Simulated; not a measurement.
# SeCd, PBE with spin-orbit coupling: a self-consistent calculation at fixed positions

Program: an electronic-structure code (development build), plane waves with its own PAW datasets. The cell is a known structure type with other elements put in, at an estimated volume. It was generated, and needn't be a real material.

## Input

Lengths are in Å, energies in eV and positions fractional. Keys for the starting density, mixing and convergence are left out.

```yaml
crystal:
  lattice:
    - [0.0, 3.01417, 3.01417]
    - [3.01417, 0.0, 3.01417]
    - [3.01417, 3.01417, 0.0]
  atoms:
    - { symbol: Se, position: [0.25, 0.25, 0.25] }
    - { symbol: Cd, position: [0.0, 0.0, 0.0] }
kpoints:
  mp_grid: { grid: [5, 5, 5], shift: [0.0, 0.0, 0.0] }
magnetization:
  noncollinear: true
  spin_orbit: true
scf:
  occupations: { method: fermi_dirac, width: 0.097 }
hamiltonian:
  pseudopotentials: { kind: paw_fr }
  xc: pbe
basis:
  ecutwfc: 420
```

## Result

- Free energy: -13727.5765 eV per cell, -6863.7883 eV per atom (its zero depends on the PAW datasets)
- Energy extrapolated to zero smearing: -13727.5759 eV per cell
- Valence electrons: 36
- k-points at the start of the run: 10
- Spin: spinor wavefunctions, with every site's spin moment under 0.01 μB

Electrons near each atom are the smooth valence density's integral over a sphere (radii in Å: Se 1.40, Cd 1.40). The spheres may overlap, only waves up to 11 Å⁻¹ are summed, and the values aren't ionic charges.

| Atom | Electrons |
|---|---|
| Se 1 | 15.14 |
| Cd 2 | 18.82 |

Long-wave Fourier components of the smooth valence density, as its integral over the cell times exp(-iG·r), in electrons:

| h k l | d, Å | Re | Im |
|---|---|---|---|
| 0 1 0 | 3.481 | 14.7 | -11.9 |
| 1 0 0 | 3.481 | 14.7 | -11.9 |
| 0 0 1 | 3.481 | 14.7 | -11.9 |
| 1 1 1 | 3.481 | 14.7 | 11.9 |
| 0 1 1 | 3.014 | 2.56 | 0.00 |
| 1 0 1 | 3.014 | 2.56 | 0.00 |
| 1 1 0 | 3.014 | 2.56 | 0.00 |
| 1 -1 0 | 2.131 | 18.2 | 0.00 |
| 0 1 -1 | 2.131 | 18.2 | 0.00 |
| 1 0 -1 | 2.131 | 18.2 | 0.00 |
| 1 2 1 | 2.131 | 18.2 | 0.00 |
| 2 1 1 | 2.131 | 18.2 | 0.00 |
| 1 1 2 | 2.131 | 18.2 | 0.00 |
| 0 1 2 | 1.818 | 8.13 | 7.00 |

This state isn't known to be the ground state.
